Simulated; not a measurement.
# Sr2Ir4, PBE: a self-consistent calculation at fixed positions

Program: an electronic-structure code (development build), plane waves with its own PAW datasets. The cell matches entry 2310983 of the Crystallography Open Database, at 1.046 times its volume per atom.

## Input

Lengths are in Å, energies in eV and positions fractional. Keys for the starting density, mixing and convergence are left out.

```yaml
crystal:
  lattice:
    - [0.0, 3.908278, 3.908278]
    - [3.908278, 0.0, 3.908278]
    - [3.908278, 3.908278, 0.0]
  atoms:
    - { symbol: Sr, position: [0.0, 0.0, 0.0] }
    - { symbol: Sr, position: [0.25, 0.25, 0.25] }
    - { symbol: Ir, position: [0.625, 0.625, 0.625] }
    - { symbol: Ir, position: [0.125, 0.625, 0.625] }
    - { symbol: Ir, position: [0.625, 0.625, 0.125] }
    - { symbol: Ir, position: [0.625, 0.125, 0.625] }
kpoints:
  mp_grid: { grid: [4, 4, 4], shift: [0.0, 0.0, 0.0] }
magnetization:
  spin_polarized: false
scf:
  occupations: { method: fermi_dirac }
  lower_state_search: "off"
hamiltonian:
  pseudopotentials: { kind: paw }
  xc: pbe
basis:
  ecutwfc: 420
```

## Result

- Free energy: -54831.2227 eV per cell, -9138.5371 eV per atom (its zero depends on the PAW datasets)
- Energy extrapolated to zero smearing: -54831.1256 eV per cell
- Valence electrons: 88
- k-points at the start of the run: 8
- Spin: not polarised

Electrons near each atom are the smooth valence density's integral over a sphere (radii in Å: Sr 1.40, Ir 1.40). The spheres may overlap, only waves up to 11 Å⁻¹ are summed, and the values aren't ionic charges.

| Atom | Electrons |
|---|---|
| Sr 1 | 8.19 |
| Sr 2 | 8.19 |
| Ir 3 | 15.90 |
| Ir 4 | 15.90 |
| Ir 5 | 15.90 |
| Ir 6 | 15.90 |

Long-wave Fourier components of the smooth valence density, as its integral over the cell times exp(-iG·r), in electrons:

| h k l | d, Å | Re | Im |
|---|---|---|---|
| 0 1 0 | 4.513 | -12.0 | 12.0 |
| 1 0 0 | 4.513 | -12.0 | 12.0 |
| 0 0 1 | 4.513 | -12.0 | 12.0 |
| 1 1 1 | 4.513 | -12.0 | -12.0 |
| 1 -1 0 | 2.764 | 8.13 | 0.00 |
| 0 1 -1 | 2.764 | 8.13 | 0.00 |
| 1 0 -1 | 2.764 | 8.13 | 0.00 |
| 1 1 2 | 2.764 | 8.13 | 0.00 |
| 1 2 1 | 2.764 | 8.13 | 0.00 |
| 2 1 1 | 2.764 | 8.13 | 0.00 |
| 1 -1 1 | 2.357 | 13.8 | -13.8 |
| 1 -1 -1 | 2.357 | 13.8 | 13.8 |
| 0 1 2 | 2.357 | 13.8 | 13.8 |
| 0 2 1 | 2.357 | 13.8 | 13.8 |

This state isn't known to be the ground state.
